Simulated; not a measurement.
# Sr2WMgO6, PBE with spin-orbit coupling: a self-consistent calculation at fixed positions

Program: an electronic-structure code (development build), plane waves with its own PAW datasets. The cell is a known structure type with other elements put in, at an estimated volume. It was generated, and needn't be a real material.

## Input

Lengths are in Å, energies in eV and positions fractional. Keys for the starting density, mixing and convergence are left out.

```yaml
crystal:
  lattice:
    - [-0.001447, 5.521259, 0.0]
    - [5.519941, 0.0, 0.0]
    - [2.759931, 2.759118, -3.927085]
  atoms:
    - { symbol: Sr, position: [0.25154, 0.7515, 0.4998] }
    - { symbol: Sr, position: [0.74846, 0.2485, 0.5002] }
    - { symbol: W, position: [0.0, 0.0, 0.0] }
    - { symbol: Mg, position: [0.5, 0.5, 0.0] }
    - { symbol: O, position: [0.23148, 0.2408, 0.50606] }
    - { symbol: O, position: [0.76852, 0.7592, 0.49394] }
    - { symbol: O, position: [0.2188, 0.25862, 0.01536] }
    - { symbol: O, position: [0.7812, 0.74138, 0.98464] }
    - { symbol: O, position: [0.26686, 0.77728, 0.0164] }
    - { symbol: O, position: [0.73314, 0.22272, 0.9836] }
kpoints:
  mp_grid: { grid: [4, 4, 5], shift: [0.0, 0.0, 0.0] }
magnetization:
  noncollinear: true
  spin_orbit: true
scf:
  occupations: { method: fermi_dirac }
hamiltonian:
  pseudopotentials: { kind: paw_fr }
  xc: pbe
basis:
  ecutwfc: 420
```

## Result

- Free energy: -22839.7736 eV per cell, -2283.9774 eV per atom (its zero depends on the PAW datasets)
- Energy extrapolated to zero smearing: -22839.7736 eV per cell
- Valence electrons: 80
- k-points at the start of the run: 42
- Spin: spinor wavefunctions, with every site's spin moment under 0.01 μB

Electrons near each atom are the smooth valence density's integral over a sphere (radii in Å: Sr 1.40, W 1.40, Mg 1.40, O 0.95). The spheres may overlap, only waves up to 11 Å⁻¹ are summed, and the values aren't ionic charges.

| Atom | Electrons |
|---|---|
| Sr 1 | 8.07 |
| Sr 2 | 8.07 |
| W 3 | 13.46 |
| Mg 4 | 10.24 |
| O 5 | 5.77 |
| O 6 | 5.77 |
| O 7 | 5.78 |
| O 8 | 5.78 |
| O 9 | 5.78 |
| O 10 | 5.78 |

Long-wave Fourier components of the smooth valence density, as its integral over the cell times exp(-iG·r), in electrons:

| h k l | d, Å | Re | Im |
|---|---|---|---|
| 1 0 0 | 4.518 | 3.76 | 0.00 |
| 0 1 1 | 4.516 | 2.64 | 0.00 |
| 1 0 1 | 4.516 | -0.25 | 0.00 |
| 0 1 0 | 4.516 | 3.67 | 0.00 |
| 0 0 1 | 3.927 | 15.1 | 0.00 |
| 1 -1 0 | 3.904 | 14.8 | 0.00 |
| 1 1 1 | 3.903 | 14.3 | 0.00 |
| 1 -1 -1 | 2.769 | 12.8 | 0.00 |
| 1 1 0 | 2.769 | 13.0 | 0.00 |
| 1 -1 1 | 2.768 | 13.1 | 0.00 |
| 1 1 2 | 2.768 | 12.2 | 0.00 |
| 2 0 1 | 2.761 | 13.8 | 0.00 |
| 0 2 1 | 2.760 | 14.1 | 0.00 |
| 1 0 -1 | 2.366 | -0.09 | 0.00 |

This state isn't known to be the ground state.
